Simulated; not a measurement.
# Ba2Mn2As2F2, r2SCAN: a self-consistent calculation at fixed positions

Program: an electronic-structure code (development build), plane waves with its own PAW datasets. The cell is a known structure type with other elements put in, at an estimated volume. It was generated, and needn't be a real material.

## Input

Lengths are in Å, energies in eV and positions fractional. Keys for the starting density, mixing and convergence are left out.

```yaml
crystal:
  lattice:
    - [4.195298, 0.0, 0.0]
    - [0.0, 4.195298, 0.0]
    - [0.0, 0.0, 9.540448]
  atoms:
    - { symbol: Ba, position: [0.25, 0.25, 0.33343] }
    - { symbol: Ba, position: [0.75, 0.75, 0.66657] }
    - { symbol: Mn, position: [0.25, 0.75, 0.0] }
    - { symbol: Mn, position: [0.75, 0.25, 0.0] }
    - { symbol: As, position: [0.75, 0.75, 0.1444] }
    - { symbol: As, position: [0.25, 0.25, 0.8556] }
    - { symbol: F, position: [0.25, 0.75, 0.5] }
    - { symbol: F, position: [0.75, 0.25, 0.5] }
kpoints:
  mp_grid: { grid: [4, 4, 2], shift: [0.5, 0.5, 0.0] }
magnetization:
  spin_polarized: false
scf:
  occupations: { method: fermi_dirac }
  lower_state_search: "off"
hamiltonian:
  pseudopotentials: { kind: paw }
  xc: r2scan
basis:
  ecutwfc: 500
```

## Result

- Free energy: -31093.3976 eV per cell, -3886.6747 eV per atom (its zero depends on the PAW datasets)
- Energy extrapolated to zero smearing: -31093.2679 eV per cell
- Valence electrons: 94
- k-points at the start of the run: 6
- Spin: not polarised

Electrons near each atom are the smooth valence density's integral over a sphere (radii in Å: Ba 1.40, Mn 1.40, As 1.40, F 0.96). The spheres may overlap, only waves up to 11 Å⁻¹ are summed, and the values aren't ionic charges.

| Atom | Electrons |
|---|---|
| Ba 1 | 7.36 |
| Ba 2 | 7.36 |
| Mn 3 | 14.43 |
| Mn 4 | 14.43 |
| As 5 | 14.26 |
| As 6 | 14.26 |
| F 7 | 6.74 |
| F 8 | 6.74 |

Long-wave Fourier components of the smooth valence density, as its integral over the cell times exp(-iG·r), in electrons:

| h k l | d, Å | Re | Im |
|---|---|---|---|
| 0 0 1 | 9.540 | 24.0 | 0.00 |
| 0 0 2 | 4.770 | 26.2 | 0.00 |
| 0 1 1 | 3.840 | 9.73 | 0.00 |
| 0 1 -1 | 3.840 | -9.73 | 0.00 |
| 1 0 1 | 3.840 | 9.73 | 0.00 |
| 1 0 -1 | 3.840 | -9.73 | 0.00 |
| 0 0 3 | 3.180 | -1.60 | 0.00 |
| 0 1 2 | 3.150 | 26.6 | 0.00 |
| 0 1 -2 | 3.150 | -26.6 | 0.00 |
| 1 0 2 | 3.150 | 26.6 | 0.00 |
| 1 0 -2 | 3.150 | -26.6 | 0.00 |
| 1 1 0 | 2.966 | 4.90 | 0.00 |
| 1 -1 0 | 2.966 | -4.90 | 0.00 |
| 1 1 1 | 2.833 | 0.46 | 0.00 |

This state isn't known to be the ground state.
